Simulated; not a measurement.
# NaC, a composed functional: a self-consistent calculation at fixed positions

Program: an electronic-structure code (development build), plane waves with its own PAW datasets. The cell is a known structure type with other elements put in, then strained and with its atoms displaced. It was generated, and needn't be a real material.

## Input

Lengths are in Å, energies in eV and positions fractional. Keys for the starting density, mixing and convergence are left out.

```yaml
crystal:
  lattice:
    - [-0.002137, 2.249468, 2.337843]
    - [2.259681, 0.006982, 2.328724]
    - [2.267948, 2.248616, -0.001285]
  atoms:
    - { symbol: Na, position: [0.041351, 0.952121, 0.948742] }
    - { symbol: C, position: [0.511094, 0.533387, 0.457491] }
kpoints:
  mp_grid: { grid: [7, 7, 7], shift: [0.5, 0.0, 0.0] }
magnetization:
  spin_polarized: false
scf:
  occupations: { method: fermi_dirac, width: 0.0272 }
  lower_state_search: "off"
hamiltonian:
  pseudopotentials: { kind: paw }
  xc: { exchange: r2scan, correlation: pbe }
basis:
  ecutwfc: 500
```

## Result

- Free energy: -1734.3203 eV per cell, -867.1601 eV per atom (its zero depends on the PAW datasets)
- Energy extrapolated to zero smearing: -1734.3183 eV per cell
- Valence electrons: 13
- k-points at the start of the run: 172
- Spin: not polarised

Electrons near each atom are the smooth valence density's integral over a sphere (radii in Å: Na 1.40, C 1.06). The spheres may overlap, only waves up to 11 Å⁻¹ are summed, and the values aren't ionic charges.

| Atom | Electrons |
|---|---|
| Na 1 | 8.98 |
| C 2 | 3.24 |

Long-wave Fourier components of the smooth valence density, as its integral over the cell times exp(-iG·r), in electrons:

| h k l | d, Å | Re | Im |
|---|---|---|---|
| 1 0 0 | 2.638 | 4.21 | -1.49 |
| 0 0 1 | 2.637 | 4.16 | 1.50 |
| 1 1 1 | 2.635 | 4.01 | 2.26 |
| 0 1 0 | 2.624 | 4.18 | 2.26 |
| 1 1 0 | 2.334 | 7.33 | -0.19 |
| 0 1 1 | 2.265 | 6.14 | 3.43 |
| 1 0 1 | 2.245 | 7.10 | 0.64 |
| 1 0 -1 | 1.629 | 4.25 | -2.62 |
| 1 2 1 | 1.622 | 4.02 | 2.58 |
| 2 1 1 | 1.621 | 4.93 | 0.41 |
| 0 1 -1 | 1.615 | 4.87 | -0.35 |
| 1 1 2 | 1.597 | 3.87 | 2.87 |
| 1 -1 0 | 1.592 | 4.18 | -2.21 |
| 2 1 0 | 1.401 | 3.29 | -0.69 |

This state isn't known to be the ground state.
